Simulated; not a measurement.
# NaNiO2, RPBE with spin-orbit coupling: a self-consistent calculation at fixed positions

Program: an electronic-structure code (development build), plane waves with its own PAW datasets. The cell is a known structure type with other elements put in, at an estimated volume. It was generated, and needn't be a real material.

## Input

Lengths are in Å, energies in eV and positions fractional. Keys for the starting density, mixing and convergence are left out.

```yaml
crystal:
  lattice:
    - [1.41672658, 2.4538414, 0.0]
    - [-1.41672658, 2.4538414, 0.0]
    - [0.0, -1.63589461, 5.22956751]
  atoms:
    - { symbol: Na, position: [0.0, 0.0, 0.0] }
    - { symbol: Ni, position: [0.5, 0.5, 0.5], spin: 2, spin_axis: [0.5, 0.86603, 0.0] }
    - { symbol: O, position: [0.228, 0.228, 0.684] }
    - { symbol: O, position: [0.772, 0.772, 0.316] }
kpoints:
  mp_grid: { grid: [7, 7, 4], shift: [0.0, 0.0, 0.5] }
magnetization:
  noncollinear: true
  spin_orbit: true
scf:
  occupations: { method: methfessel_paxton, width: 0.054 }
hamiltonian:
  pseudopotentials: { kind: paw_fr }
  xc: rpbe
basis:
  ecutwfc: 420
```

## Result

- Free energy: -8471.3734 eV per cell, -2117.8434 eV per atom (its zero depends on the PAW datasets)
- Energy extrapolated to zero smearing: -8471.3735 eV per cell
- Valence electrons: 39
- k-points at the start of the run: 98
- Spin: spinor wavefunctions
- Total spin moment of the cell: about (0.5, 0.9, 0.0) μB

Electrons near each atom are the smooth valence density's integral over a sphere (radii in Å: Na 1.40, Ni 1.38, O 0.95). The spheres may overlap, only waves up to 11 Å⁻¹ are summed, and the values aren't ionic charges. The spin moments are the program's own, under a smooth weight round each atom that overlaps its neighbours', so an atom can show some of a neighbour's spin and they needn't add up to the total.

| Atom | Electrons | Spin moment (x, y, z), μB |
|---|---|---|
| Na 1 | 8.63 | 0.01, 0.02, 0.00 |
| Ni 2 | 18.98 | 0.39, 0.68, 0.00 |
| O 3 | 5.76 | 0.10, 0.18, 0.00 |
| O 4 | 5.76 | 0.10, 0.18, 0.00 |

Long-wave Fourier components of the smooth valence density, as its integral over the cell times exp(-iG·r), in electrons:

| h k l | d, Å | Re | Im |
|---|---|---|---|
| 0 0 1 | 5.230 | -12.6 | 0.00 |
| 0 0 2 | 2.615 | 13.2 | 0.00 |
| 0 1 0 | 2.424 | -4.94 | 0.00 |
| 1 0 0 | 2.424 | -4.94 | 0.00 |
| 1 1 -1 | 2.424 | -4.94 | 0.00 |
| 0 1 -1 | 2.342 | 10.6 | 0.00 |
| 1 0 -1 | 2.342 | 10.6 | 0.00 |
| 1 1 0 | 2.342 | 10.6 | 0.00 |
| 0 1 1 | 2.080 | 21.7 | 0.00 |
| 1 0 1 | 2.080 | 21.7 | 0.00 |
| 1 1 -2 | 2.080 | 21.7 | 0.00 |
| 0 1 -2 | 1.933 | -1.34 | 0.00 |
| 1 0 -2 | 1.933 | -1.34 | 0.00 |
| 1 1 1 | 1.933 | -1.34 | 0.00 |

This state isn't known to be the ground state.
